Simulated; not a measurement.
# Re2I2Cl2, B3LYP: a self-consistent calculation at fixed positions

Program: an electronic-structure code (development build), plane waves with its own PAW datasets. The cell is a known structure type with other elements put in, at an estimated volume. It was generated, and needn't be a real material.

## Input

Lengths are in Å, energies in eV and positions fractional. Keys for the starting density, mixing and convergence are left out.

```yaml
crystal:
  lattice:
    - [4.39300605, 0.0, 0.0]
    - [0.0, 4.39300605, 0.0]
    - [0.0, 0.0, 7.73537129]
  atoms:
    - { symbol: Re, position: [0.0, 0.5, 0.2], spin: 2.0 }
    - { symbol: Re, position: [0.5, 0.0, 0.8], spin: -2.0 }
    - { symbol: I, position: [0.0, 0.0, 0.0] }
    - { symbol: I, position: [0.5, 0.5, 0.0] }
    - { symbol: Cl, position: [0.0, 0.5, 0.65] }
    - { symbol: Cl, position: [0.5, 0.0, 0.35] }
kpoints:
  mp_grid: { grid: [4, 4, 3], shift: [0, 0, 0] }
magnetization:
  spin_polarized: true
scf:
  occupations: { method: fermi_dirac }
hamiltonian:
  pseudopotentials: { kind: paw }
  xc: b3lyp
basis:
  ecutwfc: 420
```

## Result

- Free energy: -38978.8282 eV per cell, -6496.4714 eV per atom (its zero depends on the PAW datasets)
- Energy extrapolated to zero smearing: -38978.8160 eV per cell
- Valence electrons: 78
- k-points at the start of the run: 12
- Spin: collinear
- Total spin moment of the cell: about -2.0 μB

Electrons near each atom are the smooth valence density's integral over a sphere (radii in Å: Re 1.40, I 1.40, Cl 1.28). The spheres may overlap, only waves up to 11 Å⁻¹ are summed, and the values aren't ionic charges. The spin moments are the program's own, from other spheres that don't overlap.

| Atom | Electrons | Spin moment, μB |
|---|---|---|
| Re 1 | 13.47 | -0.82 |
| Re 2 | 13.47 | -0.82 |
| I 3 | 15.30 | 0.04 |
| I 4 | 15.30 | 0.04 |
| Cl 5 | 6.15 | -0.01 |
| Cl 6 | 6.15 | -0.01 |

Long-wave Fourier components of the smooth valence density, as its integral over the cell times exp(-iG·r), in electrons:

| h k l | d, Å | Re | Im |
|---|---|---|---|
| 0 0 1 | 7.735 | 31.7 | 0.00 |
| 0 0 2 | 3.868 | 4.97 | 0.00 |
| 0 1 1 | 3.820 | 0.00 | 11.6 |
| 0 1 -1 | 3.820 | 0.00 | -11.6 |
| 1 0 1 | 3.820 | 0.00 | -11.6 |
| 1 0 -1 | 3.820 | 0.00 | 11.6 |
| 1 1 0 | 3.106 | -3.84 | 0.00 |
| 1 -1 0 | 3.106 | -3.84 | 0.00 |
| 0 1 2 | 2.903 | 0.00 | 16.3 |
| 0 1 -2 | 2.903 | 0.00 | -16.3 |
| 1 0 2 | 2.903 | 0.00 | -16.3 |
| 1 0 -2 | 2.903 | 0.00 | 16.3 |
| 1 1 1 | 2.883 | 18.2 | 0.00 |
| 1 1 -1 | 2.883 | 18.2 | 0.00 |

This state isn't known to be the ground state.
